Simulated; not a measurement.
# ReSH3, r2SCAN: a self-consistent calculation at fixed positions

Program: an electronic-structure code (development build), plane waves with its own PAW datasets. The system is an isolated atom, molecule or cluster in a periodic box.

## Input

Lengths are in Å, energies in eV and positions fractional. Keys for the starting density, mixing and convergence are left out.

```yaml
crystal:
  lattice:
    - [9.534156, 0.0, 0.0]
    - [0.0, 10.417335, 0.0]
    - [0.0, 0.0, 9.585239]
  atoms:
    - { symbol: Re, position: [0.456779832, 0.439042551, 0.479256629], spin: 2 }
    - { symbol: S, position: [0.473647515, 0.658121643, 0.390742853] }
    - { symbol: H, position: [0.373547618, 0.441580083, 0.628443148] }
    - { symbol: H, position: [0.626452382, 0.380797869, 0.499854506] }
    - { symbol: H, position: [0.379752973, 0.341878357, 0.371556852] }
kpoints:
  mp_grid: { grid: [1, 1, 1], shift: [0.0, 0.0, 0.0] }
magnetization:
  spin_polarized: true
scf:
  occupations: { method: fermi_dirac }
hamiltonian:
  pseudopotentials: { kind: paw }
  xc: r2scan
basis:
  ecutwfc: 500
```

## Result

- Free energy: -11829.6829 eV per cell, -2365.9366 eV per atom (its zero depends on the PAW datasets)
- Energy extrapolated to zero smearing: -11829.6825 eV per cell
- Valence electrons: 24
- k-points at the start of the run: 1
- Spin: collinear
- Total spin moment of the cell: about 2.0 μB

Electrons near each atom are the smooth valence density's integral over a sphere (radii in Å: Re 1.40, S 1.32, H 0.66). The spheres may overlap, only waves up to 11 Å⁻¹ are summed, and the values aren't ionic charges. The spin moments are the program's own, from other spheres that don't overlap.

| Atom | Electrons | Spin moment, μB |
|---|---|---|
| Re 1 | 13.52 | 0.53 |
| S 2 | 5.04 | 0.17 |
| H 3 | 0.72 | -0.01 |
| H 4 | 0.66 | -0.02 |
| H 5 | 0.73 | -0.01 |

Long-wave Fourier components of the smooth valence density, as its integral over the cell times exp(-iG·r), in electrons:

| h k l | d, Å | Re | Im |
|---|---|---|---|
| 0 1 0 | 10.417 | -18.3 | -2.16 |
| 0 0 1 | 9.585 | -20.4 | -5.40 |
| 1 0 0 | 9.534 | -20.9 | -5.29 |
| 0 1 1 | 7.054 | 17.7 | 5.97 |
| 0 1 -1 | 7.054 | 14.1 | -0.39 |
| 1 1 0 | 7.033 | 15.1 | 5.78 |
| 1 -1 0 | 7.033 | 16.9 | 2.63 |
| 1 0 1 | 6.760 | 16.9 | 9.19 |
| 1 0 -1 | 6.760 | 18.8 | -0.57 |
| 1 1 1 | 5.670 | -14.4 | -8.73 |
| 1 1 -1 | 5.670 | -12.0 | -2.77 |
| 1 -1 1 | 5.670 | -12.6 | -4.18 |
| 1 -1 -1 | 5.670 | -16.9 | 1.60 |
| 0 2 0 | 5.209 | 7.09 | 6.18 |

This state isn't known to be the ground state.
